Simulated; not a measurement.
# Zn2Br4Cl, PBEsol with spin-orbit coupling: a self-consistent calculation at fixed positions

Program: an electronic-structure code (development build), plane waves with its own PAW datasets. The cell is a crystal's, with a point defect. It was generated, and needn't be a real material.

## Input

Lengths are in Å, energies in eV and positions fractional. Keys for the starting density, mixing and convergence are left out.

```yaml
crystal:
  lattice:
    - [6.360416, 3.617004, 0.034507]
    - [-2.143321, 3.657158, -0.016344]
    - [2.160633, 1.198994, 6.583717]
  atoms:
    - { symbol: Zn, position: [0.001395, 0.005828, 0.995891] }
    - { symbol: Zn, position: [0.495281, 0.503912, 0.997511] }
    - { symbol: Br, position: [0.259018, 0.51139, 0.749647] }
    - { symbol: Br, position: [0.742298, 0.008581, 0.742886] }
    - { symbol: Br, position: [0.255461, 6.3e-05, 0.245339] }
    - { symbol: Br, position: [0.745978, 0.478565, 0.247462] }
    - { symbol: Cl, position: [0.013473, 0.508623, 0.480986] }
kpoints:
  mp_grid: { grid: [3, 4, 3], shift: [0.5, 0.5, 0.0] }
magnetization:
  noncollinear: true
  spin_orbit: true
scf:
  occupations: { method: fermi_dirac }
hamiltonian:
  pseudopotentials: { kind: paw_fr }
  xc: pbesol
basis:
  ecutwfc: 420
```

## Result

- Free energy: -18571.4744 eV per cell, -2653.0678 eV per atom (its zero depends on the PAW datasets)
- Energy extrapolated to zero smearing: -18571.4029 eV per cell
- Valence electrons: 59
- k-points at the start of the run: 18
- Spin: spinor wavefunctions, with every site's spin moment under 0.01 μB

Electrons near each atom are the smooth valence density's integral over a sphere (radii in Å: Zn 1.40, Br 1.40, Cl 1.28). The spheres may overlap, only waves up to 11 Å⁻¹ are summed, and the values aren't ionic charges.

| Atom | Electrons |
|---|---|
| Zn 1 | 10.61 |
| Zn 2 | 10.71 |
| Br 3 | 5.89 |
| Br 4 | 5.88 |
| Br 5 | 5.88 |
| Br 6 | 5.89 |
| Cl 7 | 6.03 |

Long-wave Fourier components of the smooth valence density, as its integral over the cell times exp(-iG·r), in electrons:

| h k l | d, Å | Re | Im |
|---|---|---|---|
| 1 0 0 | 6.838 | 5.11 | -0.91 |
| 0 0 1 | 6.572 | 15.6 | -0.26 |
| 1 0 1 | 5.902 | -5.89 | -1.07 |
| 0 1 0 | 4.239 | -4.99 | -0.38 |
| 1 0 -1 | 4.070 | -4.77 | 0.46 |
| 1 -1 0 | 3.618 | 12.8 | 0.90 |
| 2 0 1 | 3.603 | 13.8 | 1.01 |
| 1 1 0 | 3.587 | 14.7 | 0.27 |
| 0 1 -1 | 3.575 | 4.63 | -0.93 |
| 0 1 1 | 3.550 | 3.53 | 0.23 |
| 1 0 2 | 3.485 | 4.87 | 0.48 |
| 1 -1 1 | 3.467 | 7.77 | 1.24 |
| 2 0 0 | 3.419 | 7.85 | -0.19 |
| 1 1 1 | 3.418 | 8.00 | -0.36 |

This state isn't known to be the ground state.
